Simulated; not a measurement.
# Bi2Ag2K3, PBE with spin-orbit coupling: a self-consistent calculation at fixed positions

Program: an electronic-structure code (development build), plane waves with its own PAW datasets. The cell is a crystal's, with a point defect. It was generated, and needn't be a real material.

## Input

Lengths are in Å, energies in eV and positions fractional. Keys for the starting density, mixing and convergence are left out.

```yaml
crystal:
  lattice:
    - [5.34894, 4.276933, 0.036503]
    - [5.360145, -4.291053, -0.015273]
    - [-0.012726, -0.03911, -6.523128]
  atoms:
    - { symbol: Bi, position: [0.215555, 0.768283, 0.720508] }
    - { symbol: Bi, position: [0.779477, 0.224008, 0.250076] }
    - { symbol: Ag, position: [0.497488, 0.504246, 0.003372] }
    - { symbol: Ag, position: [0.533031, 0.519906, 0.498145] }
    - { symbol: K, position: [0.687305, 0.96882, 0.741433] }
    - { symbol: K, position: [0.32031, 0.034894, 0.23385] }
    - { symbol: K, position: [0.035732, 0.301936, 0.760235] }
kpoints:
  mp_grid: { grid: [3, 3, 3], shift: [0.0, 0.0, 0.0] }
magnetization:
  noncollinear: true
  spin_orbit: true
scf:
  occupations: { method: gaussian, width: 0.182 }
hamiltonian:
  pseudopotentials: { kind: paw_fr }
  xc: pbe
basis:
  ecutwfc: 420
```

## Result

- Free energy: -44677.2084 eV per cell, -6382.4583 eV per atom (its zero depends on the PAW datasets)
- Energy extrapolated to zero smearing: -44677.1591 eV per cell
- Valence electrons: 95
- k-points at the start of the run: 14
- Spin: spinor wavefunctions, with every site's spin moment under 0.01 μB

Electrons near each atom are the smooth valence density's integral over a sphere (radii in Å: Bi 1.40, Ag 1.40, K 1.40). The spheres may overlap, only waves up to 11 Å⁻¹ are summed, and the values aren't ionic charges.

| Atom | Electrons |
|---|---|
| Bi 1 | 12.91 |
| Bi 2 | 12.92 |
| Ag 3 | 17.93 |
| Ag 4 | 17.95 |
| K 5 | 7.82 |
| K 6 | 7.82 |
| K 7 | 7.82 |

Long-wave Fourier components of the smooth valence density, as its integral over the cell times exp(-iG·r), in electrons:

| h k l | d, Å | Re | Im |
|---|---|---|---|
| 0 1 0 | 6.699 | -18.5 | -4.65 |
| 1 0 0 | 6.681 | -27.9 | 1.85 |
| 0 0 1 | 6.523 | -1.56 | 6.78 |
| 1 1 0 | 5.354 | 44.3 | -10.4 |
| 1 0 -1 | 4.695 | -11.9 | -10.1 |
| 0 1 1 | 4.689 | -18.8 | -6.38 |
| 0 1 -1 | 4.657 | 18.4 | -2.15 |
| 1 0 1 | 4.640 | 10.8 | 5.02 |
| 1 -1 0 | 4.284 | 6.93 | 5.94 |
| 1 1 -1 | 4.147 | 4.60 | 7.08 |
| 1 1 1 | 4.131 | -7.58 | -0.14 |
| 1 -1 -1 | 3.601 | 12.4 | 2.62 |
| 1 -1 1 | 3.561 | -9.16 | 1.00 |
| 0 2 0 | 3.349 | 15.5 | -1.81 |

This state isn't known to be the ground state.
